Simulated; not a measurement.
# Ge4S4, a composed functional: a self-consistent calculation at fixed positions

Program: an electronic-structure code (development build), plane waves with its own PAW datasets. The cell is a known structure type with other elements put in, then strained and with its atoms displaced. It was generated, and needn't be a real material.

## Input

Lengths are in Å, energies in eV and positions fractional. Keys for the starting density, mixing and convergence are left out.

```yaml
crystal:
  lattice:
    - [4.280938, -0.000962, 0.000782]
    - [-0.000839, 3.730368, 0.00015]
    - [0.001927, 0.000422, 10.543623]
  atoms:
    - { symbol: Ge, position: [0.118599, 0.266967, 0.878054] }
    - { symbol: Ge, position: [0.418863, 0.215148, 0.367639] }
    - { symbol: Ge, position: [0.603932, 0.758435, 0.616549] }
    - { symbol: Ge, position: [0.883482, 0.743346, 0.112069] }
    - { symbol: S, position: [0.506082, 0.229362, 0.139767] }
    - { symbol: S, position: [0.99671, 0.211001, 0.648989] }
    - { symbol: S, position: [0.015739, 0.802693, 0.363172] }
    - { symbol: S, position: [0.511493, 0.704318, 0.847169] }
kpoints:
  mp_grid: { grid: [4, 5, 2], shift: [0.5, 0.0, 0.0] }
magnetization:
  spin_polarized: false
scf:
  occupations: { method: fermi_dirac, width: 0.1463 }
  lower_state_search: "off"
hamiltonian:
  pseudopotentials: { kind: paw }
  xc: { exchange: b88, correlation: pbe }
basis:
  ecutwfc: 420
```

## Result

- Free energy: -20844.0750 eV per cell, -2605.5094 eV per atom (its zero depends on the PAW datasets)
- Energy extrapolated to zero smearing: -20844.0680 eV per cell
- Valence electrons: 80
- k-points at the start of the run: 20
- Spin: not polarised

Electrons near each atom are the smooth valence density's integral over a sphere (radii in Å: Ge 1.40, S 1.32). The spheres may overlap, only waves up to 11 Å⁻¹ are summed, and the values aren't ionic charges.

| Atom | Electrons |
|---|---|
| Ge 1 | 12.66 |
| Ge 2 | 12.71 |
| Ge 3 | 12.63 |
| Ge 4 | 12.57 |
| S 5 | 5.33 |
| S 6 | 5.29 |
| S 7 | 5.25 |
| S 8 | 5.31 |

Long-wave Fourier components of the smooth valence density, as its integral over the cell times exp(-iG·r), in electrons:

| h k l | d, Å | Re | Im |
|---|---|---|---|
| 0 0 1 | 10.544 | 0.66 | 0.22 |
| 0 0 2 | 5.272 | -1.79 | 0.17 |
| 1 0 0 | 4.281 | -2.08 | 1.34 |
| 1 0 1 | 3.967 | 16.8 | 0.87 |
| 1 0 -1 | 3.966 | 14.7 | -2.24 |
| 0 1 0 | 3.730 | 2.75 | 0.05 |
| 0 1 1 | 3.517 | -5.17 | -3.88 |
| 0 1 -1 | 3.517 | -3.72 | 2.20 |
| 0 0 3 | 3.514 | 1.97 | -0.42 |
| 1 0 2 | 3.324 | 26.4 | 1.25 |
| 1 0 -2 | 3.323 | -23.0 | 2.42 |
| 0 1 2 | 3.045 | 27.7 | 3.23 |
| 0 1 -2 | 3.045 | -28.5 | 2.95 |
| 1 -1 0 | 2.813 | 20.6 | -1.04 |

This state isn't known to be the ground state.
